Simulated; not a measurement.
# Cu2O2, r2SCAN +U: a self-consistent calculation at fixed positions

Program: an electronic-structure code (development build), plane waves with its own PAW datasets. The cell is a known structure type with other elements put in, at an estimated volume. It was generated, and needn't be a real material.

## Input

Lengths are in Å, energies in eV and positions fractional. Keys for the starting density, mixing and convergence are left out.

```yaml
crystal:
  lattice:
    - [2.11285031, 2.11285031, 0.0]
    - [-2.11285031, 2.11285031, 0.0]
    - [0.0, 0.0, 4.22570063]
  atoms:
    - { symbol: Cu, position: [0.0, 0.0, 0.0], spin: 1.0 }
    - { symbol: Cu, position: [0.5, 0.5, 0.5], spin: 1.0 }
    - { symbol: O, position: [0.0, 0.0, 0.5] }
    - { symbol: O, position: [0.5, 0.5, 0.0] }
kpoints:
  mp_grid: { grid: [6, 6, 4], shift: [0.5, 0.5, 0.0] }
magnetization:
  spin_polarized: true
scf:
  occupations: { method: fermi_dirac, width: 0.0224 }
hamiltonian:
  pseudopotentials: { kind: paw }
  xc: r2scan
  hubbard:
    projectors: all-electron-ortho-atomic
    sites: [{ species: Cu, l: d, u_eff: 5.27 }]
basis:
  ecutwfc: 500
```

## Result

- Free energy: -14394.6730 eV per cell, -3598.6682 eV per atom (its zero depends on the PAW datasets)
- Energy extrapolated to zero smearing: -14394.6729 eV per cell
- Valence electrons: 50
- k-points at the start of the run: 18
- Spin: collinear
- Total spin moment of the cell: about 2.0 μB

Electrons near each atom are the smooth valence density's integral over a sphere (radii in Å: Cu 1.40, O 0.95). The spheres may overlap, only waves up to 11 Å⁻¹ are summed, and the values aren't ionic charges. The spin moments are the program's own, from other spheres that don't overlap.

| Atom | Electrons | Spin moment, μB |
|---|---|---|
| Cu 1 | 18.55 | 0.81 |
| Cu 2 | 18.55 | 0.81 |
| O 3 | 5.73 | 0.18 |
| O 4 | 5.73 | 0.18 |

Long-wave Fourier components of the smooth valence density, as its integral over the cell times exp(-iG·r), in electrons:

| h k l | d, Å | Re | Im |
|---|---|---|---|
| 0 1 1 | 2.440 | 18.3 | 0.00 |
| 0 1 -1 | 2.440 | 18.3 | 0.00 |
| 1 0 1 | 2.440 | 18.3 | 0.00 |
| 1 0 -1 | 2.440 | 18.3 | 0.00 |
| 0 0 2 | 2.113 | 30.4 | 0.00 |
| 1 1 0 | 2.113 | 30.1 | 0.00 |
| 1 -1 0 | 2.113 | 30.1 | 0.00 |
| 1 1 2 | 1.494 | 20.8 | 0.00 |
| 1 1 -2 | 1.494 | 20.8 | 0.00 |
| 1 -1 2 | 1.494 | 20.8 | 0.00 |
| 1 -1 -2 | 1.494 | 20.8 | 0.00 |
| 0 2 0 | 1.494 | 20.5 | 0.00 |
| 2 0 0 | 1.494 | 20.5 | 0.00 |
| 0 1 3 | 1.274 | 11.7 | 0.00 |

A later search on this cell and these settings reached a state 1.7 meV per atom lower, so the state above isn't the ground state.
